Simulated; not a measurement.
# B4Se8, r2SCAN: a self-consistent calculation at fixed positions

Program: an electronic-structure code (development build), plane waves with its own PAW datasets. The cell is a known structure type with other elements put in, then strained and with its atoms displaced. It was generated, and needn't be a real material.

## Input

Lengths are in Å, energies in eV and positions fractional. Keys for the starting density, mixing and convergence are left out.

```yaml
crystal:
  lattice:
    - [5.785415, -0.00392, 0.003375]
    - [-0.00392, 5.783061, -0.001056]
    - [0.003375, -0.001056, 5.789926]
  atoms:
    - { symbol: B, position: [0.995854, 0.012706, 0.009764] }
    - { symbol: B, position: [0.516786, 0.958945, 0.50224] }
    - { symbol: B, position: [0.516932, 0.495965, 0.028252] }
    - { symbol: B, position: [0.974259, 0.491998, 0.49199] }
    - { symbol: Se, position: [0.362714, 0.378974, 0.419427] }
    - { symbol: Se, position: [0.0983, 0.587095, 0.877036] }
    - { symbol: Se, position: [0.904193, 0.131998, 0.612865] }
    - { symbol: Se, position: [0.638413, 0.873508, 0.104981] }
    - { symbol: Se, position: [0.642186, 0.642879, 0.647035] }
    - { symbol: Se, position: [0.872025, 0.378773, 0.130208] }
    - { symbol: Se, position: [0.12841, 0.933259, 0.373862] }
    - { symbol: Se, position: [0.378455, 0.137274, 0.881018] }
kpoints:
  mp_grid: { grid: [3, 3, 3], shift: [0.5, 0.5, 0.0] }
magnetization:
  spin_polarized: false
scf:
  occupations: { method: fermi_dirac }
  lower_state_search: "off"
hamiltonian:
  pseudopotentials: { kind: paw }
  xc: r2scan
basis:
  ecutwfc: 500
```

## Result

- Free energy: -44439.9619 eV per cell, -3703.3302 eV per atom (its zero depends on the PAW datasets)
- Energy extrapolated to zero smearing: -44439.8663 eV per cell
- Valence electrons: 140
- k-points at the start of the run: 14
- Spin: not polarised

Electrons near each atom are the smooth valence density's integral over a sphere (radii in Å: B 1.15, Se 1.40). The spheres may overlap, only waves up to 11 Å⁻¹ are summed, and the values aren't ionic charges.

| Atom | Electrons |
|---|---|
| B 1 | 2.43 |
| B 2 | 2.37 |
| B 3 | 2.37 |
| B 4 | 2.51 |
| Se 5 | 14.99 |
| Se 6 | 15.08 |
| Se 7 | 15.26 |
| Se 8 | 15.09 |
| Se 9 | 15.15 |
| Se 10 | 15.25 |
| Se 11 | 15.20 |
| Se 12 | 15.00 |

Long-wave Fourier components of the smooth valence density, as its integral over the cell times exp(-iG·r), in electrons:

| h k l | d, Å | Re | Im |
|---|---|---|---|
| 0 0 1 | 5.790 | -0.28 | 3.43 |
| 1 0 0 | 5.785 | 5.30 | 1.94 |
| 0 1 0 | 5.783 | 0.10 | -6.16 |
| 1 0 1 | 4.095 | -1.81 | 3.31 |
| 1 -1 0 | 4.093 | 8.13 | 2.67 |
| 0 1 -1 | 4.092 | -1.34 | 8.35 |
| 0 1 1 | 4.091 | -3.98 | -1.45 |
| 1 0 -1 | 4.090 | -1.75 | 7.48 |
| 1 1 0 | 4.087 | -9.73 | -6.94 |
| 1 -1 1 | 3.344 | -30.6 | 0.19 |
| 1 -1 -1 | 3.340 | -29.2 | -3.35 |
| 1 1 1 | 3.340 | -31.8 | -2.98 |
| 1 1 -1 | 3.338 | -26.0 | 9.53 |
| 0 0 2 | 2.895 | 11.9 | -1.12 |

This state isn't known to be the ground state.
